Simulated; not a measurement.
# Ru3O8Cd2, PBE: a self-consistent calculation at fixed positions

Program: an electronic-structure code (development build), plane waves with its own PAW datasets. The cell is a known structure type with other elements put in, at an estimated volume. It was generated, and needn't be a real material.

## Input

Lengths are in Å, energies in eV and positions fractional. Keys for the starting density, mixing and convergence are left out.

```yaml
crystal:
  lattice:
    - [0.0, 5.793174, 0.0]
    - [5.389208, -2.896587, 0.0]
    - [1.642945, 0.0, -4.636953]
  atoms:
    - { symbol: Ru, position: [0.261, 0.0, 0.0] }
    - { symbol: Ru, position: [0.739, 0.0, 0.0] }
    - { symbol: O, position: [0.082, 0.164, 0.101] }
    - { symbol: O, position: [0.918, 0.836, 0.899] }
    - { symbol: Ru, position: [0.0, 0.0, 0.5] }
    - { symbol: O, position: [0.324, 0.182, 0.61] }
    - { symbol: O, position: [0.142, 0.818, 0.39] }
    - { symbol: O, position: [0.676, 0.818, 0.39] }
    - { symbol: O, position: [0.858, 0.182, 0.61] }
    - { symbol: Cd, position: [0.7202, 0.4404, 0.343] }
    - { symbol: Cd, position: [0.2798, 0.5596, 0.657] }
    - { symbol: O, position: [0.601, 0.202, 0.066] }
    - { symbol: O, position: [0.399, 0.798, 0.934] }
kpoints:
  mp_grid: { grid: [4, 4, 4], shift: [0.0, 0.0, 0.0] }
magnetization:
  spin_polarized: false
scf:
  occupations: { method: fermi_dirac, width: 0.0161 }
  lower_state_search: "off"
hamiltonian:
  pseudopotentials: { kind: paw }
  xc: pbe
basis:
  ecutwfc: 420
```

## Result

- Free energy: -38671.9118 eV per cell, -2974.7624 eV per atom (its zero depends on the PAW datasets)
- Energy extrapolated to zero smearing: -38671.9066 eV per cell
- Valence electrons: 136
- k-points at the start of the run: 24
- Spin: not polarised

Electrons near each atom are the smooth valence density's integral over a sphere (radii in Å: Ru 1.40, O 0.95, Cd 1.40). The spheres may overlap, only waves up to 11 Å⁻¹ are summed, and the values aren't ionic charges.

| Atom | Electrons |
|---|---|
| Ru 1 | 17.02 |
| Ru 2 | 17.02 |
| O 3 | 5.94 |
| O 4 | 5.94 |
| Ru 5 | 17.16 |
| O 6 | 5.87 |
| O 7 | 5.87 |
| O 8 | 5.87 |
| O 9 | 5.87 |
| Cd 10 | 18.73 |
| Cd 11 | 18.73 |
| O 12 | 5.84 |
| O 13 | 5.84 |

Long-wave Fourier components of the smooth valence density, as its integral over the cell times exp(-iG·r), in electrons:

| h k l | d, Å | Re | Im |
|---|---|---|---|
| 0 1 0 | 5.080 | 25.3 | 0.00 |
| 1 0 0 | 5.032 | 7.47 | 0.00 |
| 1 -1 0 | 5.032 | 7.47 | 0.00 |
| 0 0 1 | 4.637 | -3.88 | 0.00 |
| 0 1 1 | 4.192 | 21.8 | 0.00 |
| 1 0 1 | 3.732 | 13.7 | 0.00 |
| 1 -1 -1 | 3.732 | 13.7 | 0.00 |
| 1 0 -1 | 3.160 | -33.0 | 0.00 |
| 1 -1 1 | 3.160 | -33.0 | 0.00 |
| 0 1 -1 | 2.967 | 29.3 | 0.00 |
| 1 1 0 | 2.924 | 24.9 | 0.00 |
| 1 -2 0 | 2.924 | 24.9 | 0.00 |
| 2 -1 0 | 2.897 | 17.7 | 0.00 |
| 1 1 1 | 2.875 | -34.2 | 0.00 |

This state isn't known to be the ground state.
